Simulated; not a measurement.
# S6Sb2Tl2, RPBE: a self-consistent calculation at fixed positions

Program: an electronic-structure code (development build), plane waves with its own PAW datasets. The cell is a known structure type with other elements put in, at an estimated volume. It was generated, and needn't be a real material.

## Input

Lengths are in Å, energies in eV and positions fractional. Keys for the starting density, mixing and convergence are left out.

```yaml
crystal:
  lattice:
    - [6.601382, 0.0, 0.0]
    - [-3.220666, 5.77452, 0.0]
    - [-2.034793, -2.066828, 6.942749]
  atoms:
    - { symbol: S, position: [0.0761, 0.3345, 0.1901] }
    - { symbol: S, position: [0.9239, 0.6655, 0.8099] }
    - { symbol: S, position: [0.2883, 0.2543, 0.7368] }
    - { symbol: S, position: [0.7117, 0.7457, 0.2632] }
    - { symbol: S, position: [0.5024, 0.1401, 0.2804] }
    - { symbol: S, position: [0.4976, 0.8599, 0.7196] }
    - { symbol: Sb, position: [0.4546, 0.4375, 0.3312] }
    - { symbol: Sb, position: [0.5454, 0.5625, 0.6688] }
    - { symbol: Tl, position: [0.8822, 0.2511, 0.661] }
    - { symbol: Tl, position: [0.1178, 0.7489, 0.339] }
kpoints:
  mp_grid: { grid: [4, 3, 3], shift: [0.0, 0.5, 0.0] }
magnetization:
  spin_polarized: false
scf:
  occupations: { method: fermi_dirac, width: 0.1315 }
  lower_state_search: "off"
hamiltonian:
  pseudopotentials: { kind: paw }
  xc: rpbe
basis:
  ecutwfc: 420
```

## Result

- Free energy: -41333.2753 eV per cell, -4133.3275 eV per atom (its zero depends on the PAW datasets)
- Energy extrapolated to zero smearing: -41333.1255 eV per cell
- Valence electrons: 92
- k-points at the start of the run: 19
- Spin: not polarised

Electrons near each atom are the smooth valence density's integral over a sphere (radii in Å: S 1.32, Sb 1.40, Tl 1.40). The spheres may overlap, only waves up to 11 Å⁻¹ are summed, and the values aren't ionic charges.

| Atom | Electrons |
|---|---|
| S 1 | 5.49 |
| S 2 | 5.49 |
| S 3 | 5.51 |
| S 4 | 5.51 |
| S 5 | 5.48 |
| S 6 | 5.48 |
| Sb 7 | 14.06 |
| Sb 8 | 14.06 |
| Tl 9 | 11.24 |
| Tl 10 | 11.24 |

Long-wave Fourier components of the smooth valence density, as its integral over the cell times exp(-iG·r), in electrons:

| h k l | d, Å | Re | Im |
|---|---|---|---|
| 0 0 1 | 6.943 | -23.8 | 0.00 |
| 1 -1 0 | 5.667 | 13.1 | 0.00 |
| 0 1 0 | 5.535 | -22.0 | 0.00 |
| 1 0 0 | 5.351 | -11.5 | 0.00 |
| 1 0 -1 | 5.298 | 20.8 | 0.00 |
| 0 1 -1 | 5.094 | 4.12 | 0.00 |
| 1 -1 -1 | 4.628 | 6.64 | 0.00 |
| 1 -1 1 | 4.186 | -14.1 | 0.00 |
| 0 1 1 | 3.828 | 10.6 | 0.00 |
| 1 0 1 | 3.635 | -3.85 | 0.00 |
| 1 0 -2 | 3.584 | -3.20 | 0.00 |
| 0 0 2 | 3.471 | -34.2 | 0.00 |
| 0 1 -2 | 3.411 | 18.9 | 0.00 |
| 1 1 -1 | 3.336 | -33.6 | 0.00 |

This state isn't known to be the ground state.
